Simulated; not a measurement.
# Sn2Sr2, a composed functional: a self-consistent calculation at fixed positions

Program: an electronic-structure code (development build), plane waves with its own PAW datasets. The cell matches entry 1541229 of the Crystallography Open Database, at 0.989 times its volume per atom.

## Input

Lengths are in Å, energies in eV and positions fractional. Keys for the starting density, mixing and convergence are left out.

```yaml
crystal:
  lattice:
    - [2.52222791, 5.9967662, 0.0]
    - [2.52222791, -5.9967662, 0.0]
    - [0.0, 0.0, -4.4766557]
  atoms:
    - { symbol: Sn, position: [0.423, 0.577, 0.75] }
    - { symbol: Sn, position: [0.577, 0.423, 0.25] }
    - { symbol: Sr, position: [0.137, 0.863, 0.75] }
    - { symbol: Sr, position: [0.863, 0.137, 0.25] }
kpoints:
  mp_grid: { grid: [4, 4, 4], shift: [0.0, 0.0, 0.0] }
magnetization:
  spin_polarized: false
scf:
  occupations: { method: fermi_dirac, width: 0.0267 }
  lower_state_search: "off"
hamiltonian:
  pseudopotentials: { kind: paw }
  xc: { exchange: slater, correlation: vwn5 }
basis:
  ecutwfc: 420
```

## Result

- Free energy: -18652.5842 eV per cell, -4663.1461 eV per atom (its zero depends on the PAW datasets)
- Energy extrapolated to zero smearing: -18652.5816 eV per cell
- Valence electrons: 48
- k-points at the start of the run: 21
- Spin: not polarised

Electrons near each atom are the smooth valence density's integral over a sphere (radii in Å: Sn 1.40, Sr 1.40). The spheres may overlap, only waves up to 11 Å⁻¹ are summed, and the values aren't ionic charges.

| Atom | Electrons |
|---|---|
| Sn 1 | 12.36 |
| Sn 2 | 12.36 |
| Sr 3 | 8.03 |
| Sr 4 | 8.03 |

Long-wave Fourier components of the smooth valence density, as its integral over the cell times exp(-iG·r), in electrons:

| h k l | d, Å | Re | Im |
|---|---|---|---|
| 1 -1 0 | 5.997 | 11.3 | 0.00 |
| 0 1 0 | 4.650 | -10.4 | 0.00 |
| 1 0 0 | 4.650 | -10.4 | 0.00 |
| 1 -1 1 | 3.587 | -4.73 | 0.00 |
| 1 -1 -1 | 3.587 | 4.73 | 0.00 |
| 0 1 1 | 3.225 | -15.7 | 0.00 |
| 0 1 -1 | 3.225 | 15.7 | 0.00 |
| 1 0 1 | 3.225 | 15.7 | 0.00 |
| 1 0 -1 | 3.225 | -15.7 | 0.00 |
| 1 -2 0 | 3.133 | -10.2 | 0.00 |
| 2 -1 0 | 3.133 | -10.2 | 0.00 |
| 2 -2 0 | 2.998 | -14.8 | 0.00 |
| 1 -2 1 | 2.567 | 17.8 | 0.00 |
| 1 -2 -1 | 2.567 | -17.8 | 0.00 |

This state isn't known to be the ground state.
